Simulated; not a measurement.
# Se8Hg2Sn2Ag4, a composed functional: a self-consistent calculation at fixed positions

Program: an electronic-structure code (development build), plane waves with its own PAW datasets. The cell is a slab in vacuum. It was generated, and needn't be a real material.

## Input

Lengths are in Å, energies in eV and positions fractional. Keys for the starting density, mixing and convergence are left out.

```yaml
crystal:
  lattice:
    - [10.23728, 0.0, 0.0]
    - [0.169107, 8.577494, 0.0]
    - [0.0, 0.0, 16.481716]
  atoms:
    - { symbol: Se, position: [0.601842, 0.004183, 0.024931] }
    - { symbol: Se, position: [0.224247, 0.516339, 0.092956] }
    - { symbol: Hg, position: [0.318565, 0.012303, 0.214651] }
    - { symbol: Hg, position: [0.951778, 0.503642, 0.287487] }
    - { symbol: Se, position: [0.890945, 0.266518, 0.200789] }
    - { symbol: Se, position: [0.472695, 0.250472, 0.244521] }
    - { symbol: Se, position: [0.888681, 0.751732, 0.193174] }
    - { symbol: Se, position: [0.479844, 0.778944, 0.247597] }
    - { symbol: Sn, position: [0.937669, 0.015755, 0.281369] }
    - { symbol: Sn, position: [0.344874, 0.508434, 0.222099] }
    - { symbol: Ag, position: [0.041997, 0.24639, 0.071058] }
    - { symbol: Ag, position: [0.6512, 0.239372, 0.133893] }
    - { symbol: Ag, position: [0.047307, 0.74587, 0.075818] }
    - { symbol: Ag, position: [0.654702, 0.76203, 0.138164] }
    - { symbol: Se, position: [0.207727, 0.005996, 0.079589] }
    - { symbol: Se, position: [0.633804, 0.501228, 0.029584] }
kpoints:
  mp_grid: { grid: [2, 2, 1], shift: [0.5, 0.5, 0.0] }
magnetization:
  spin_polarized: false
scf:
  occupations: { method: fermi_dirac }
  lower_state_search: "off"
hamiltonian:
  pseudopotentials: { kind: paw }
  xc: { exchange: { pbe: 0.79, rpbe: 0.21 }, correlation: pbe }
basis:
  ecutwfc: 420
```

## Result

- Free energy: -113812.5570 eV per cell, -7113.2848 eV per atom (its zero depends on the PAW datasets)
- Energy extrapolated to zero smearing: -113812.3148 eV per cell
- Valence electrons: 272
- k-points at the start of the run: 2
- Spin: not polarised

Electrons near each atom are the smooth valence density's integral over a sphere (radii in Å: Se 1.40, Hg 1.40, Sn 1.40, Ag 1.40). The spheres may overlap, only waves up to 11 Å⁻¹ are summed, and the values aren't ionic charges.

| Atom | Electrons |
|---|---|
| Se 1 | 14.64 |
| Se 2 | 14.94 |
| Hg 3 | 18.60 |
| Hg 4 | 18.53 |
| Se 5 | 15.05 |
| Se 6 | 14.97 |
| Se 7 | 15.01 |
| Se 8 | 14.93 |
| Sn 9 | 12.07 |
| Sn 10 | 12.16 |
| Ag 11 | 17.89 |
| Ag 12 | 17.93 |
| Ag 13 | 17.94 |
| Ag 14 | 17.96 |
| Se 15 | 14.90 |
| Se 16 | 14.64 |

Long-wave Fourier components of the smooth valence density, as its integral over the cell times exp(-iG·r), in electrons:

| h k l | d, Å | Re | Im |
|---|---|---|---|
| 0 0 1 | 16.482 | 127 | -193 |
| 1 0 0 | 10.235 | 5.95 | 7.99 |
| 1 0 1 | 8.695 | 1.16 | -2.16 |
| 1 0 -1 | 8.695 | -4.66 | 9.14 |
| 0 1 0 | 8.578 | 3.74 | -1.05 |
| 0 0 2 | 8.241 | -51.6 | -120 |
| 0 1 1 | 7.609 | 5.14 | -1.36 |
| 0 1 -1 | 7.609 | 6.32 | 1.85 |
| 1 1 0 | 6.639 | -12.0 | -8.01 |
| 1 -1 0 | 6.511 | -12.2 | -8.13 |
| 1 0 2 | 6.419 | 2.52 | 0.05 |
| 1 0 -2 | 6.419 | 5.60 | 0.39 |
| 1 1 1 | 6.158 | -5.60 | 9.30 |
| 1 1 -1 | 6.158 | 5.98 | -12.5 |

This state isn't known to be the ground state.
